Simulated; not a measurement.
# Li6P2, r2SCAN: a self-consistent calculation at fixed positions

Program: an electronic-structure code (development build), plane waves with its own PAW datasets. The cell is disordered. It was generated, and needn't be a real material.

## Input

Lengths are in Å, energies in eV and positions fractional. Keys for the starting density, mixing and convergence are left out.

```yaml
crystal:
  lattice:
    - [4.569227, -0.271913, 1.187692]
    - [-0.528668, 5.945722, -0.251236]
    - [-0.116214, 0.576564, 4.895934]
  atoms:
    - { symbol: Li, position: [0.94836, 0.614086, 0.061559] }
    - { symbol: Li, position: [0.494394, 0.566582, 0.832173] }
    - { symbol: Li, position: [0.391757, 0.479153, 0.363543] }
    - { symbol: Li, position: [0.455053, 0.938322, 0.087995] }
    - { symbol: Li, position: [0.019027, 0.768887, 0.530213] }
    - { symbol: Li, position: [0.880362, 0.288821, 0.702482] }
    - { symbol: P, position: [0.338453, 0.103335, 0.64929] }
    - { symbol: P, position: [0.049321, 0.193253, 0.190988] }
kpoints:
  mp_grid: { grid: [4, 3, 4], shift: [0.5, 0.0, 0.5] }
magnetization:
  spin_polarized: false
scf:
  occupations: { method: fermi_dirac }
  lower_state_search: "off"
hamiltonian:
  pseudopotentials: { kind: paw }
  xc: r2scan
basis:
  ecutwfc: 500
```

## Result

- Free energy: -2749.4670 eV per cell, -343.6834 eV per atom (its zero depends on the PAW datasets)
- Energy extrapolated to zero smearing: -2749.4226 eV per cell
- Valence electrons: 28
- k-points at the start of the run: 24
- Spin: not polarised

Electrons near each atom are the smooth valence density's integral over a sphere (radii in Å: Li 1.40, P 1.39). The spheres may overlap, only waves up to 11 Å⁻¹ are summed, and the values aren't ionic charges.

| Atom | Electrons |
|---|---|
| Li 1 | 2.64 |
| Li 2 | 2.63 |
| Li 3 | 2.83 |
| Li 4 | 2.68 |
| Li 5 | 2.70 |
| Li 6 | 2.78 |
| P 7 | 4.23 |
| P 8 | 4.19 |

Long-wave Fourier components of the smooth valence density, as its integral over the cell times exp(-iG·r), in electrons:

| h k l | d, Å | Re | Im |
|---|---|---|---|
| 0 1 0 | 5.865 | -0.20 | -2.71 |
| 0 0 1 | 4.779 | -0.01 | 0.40 |
| 1 0 0 | 4.542 | 1.23 | -3.86 |
| 1 -1 0 | 3.940 | 0.77 | -1.12 |
| 0 1 1 | 3.932 | 0.03 | 1.15 |
| 1 0 1 | 3.764 | -1.85 | -0.04 |
| 0 1 -1 | 3.513 | -0.92 | 1.20 |
| 1 1 0 | 3.321 | -0.76 | -2.57 |
| 1 -1 1 | 3.249 | 0.34 | 0.80 |
| 1 1 1 | 3.091 | -1.13 | -1.78 |
| 1 0 -1 | 2.963 | 0.44 | 2.17 |
| 0 2 0 | 2.933 | 0.39 | -2.62 |
| 1 -1 -1 | 2.867 | -3.34 | 2.15 |
| 1 -2 0 | 2.687 | -6.57 | -1.25 |

This state isn't known to be the ground state.
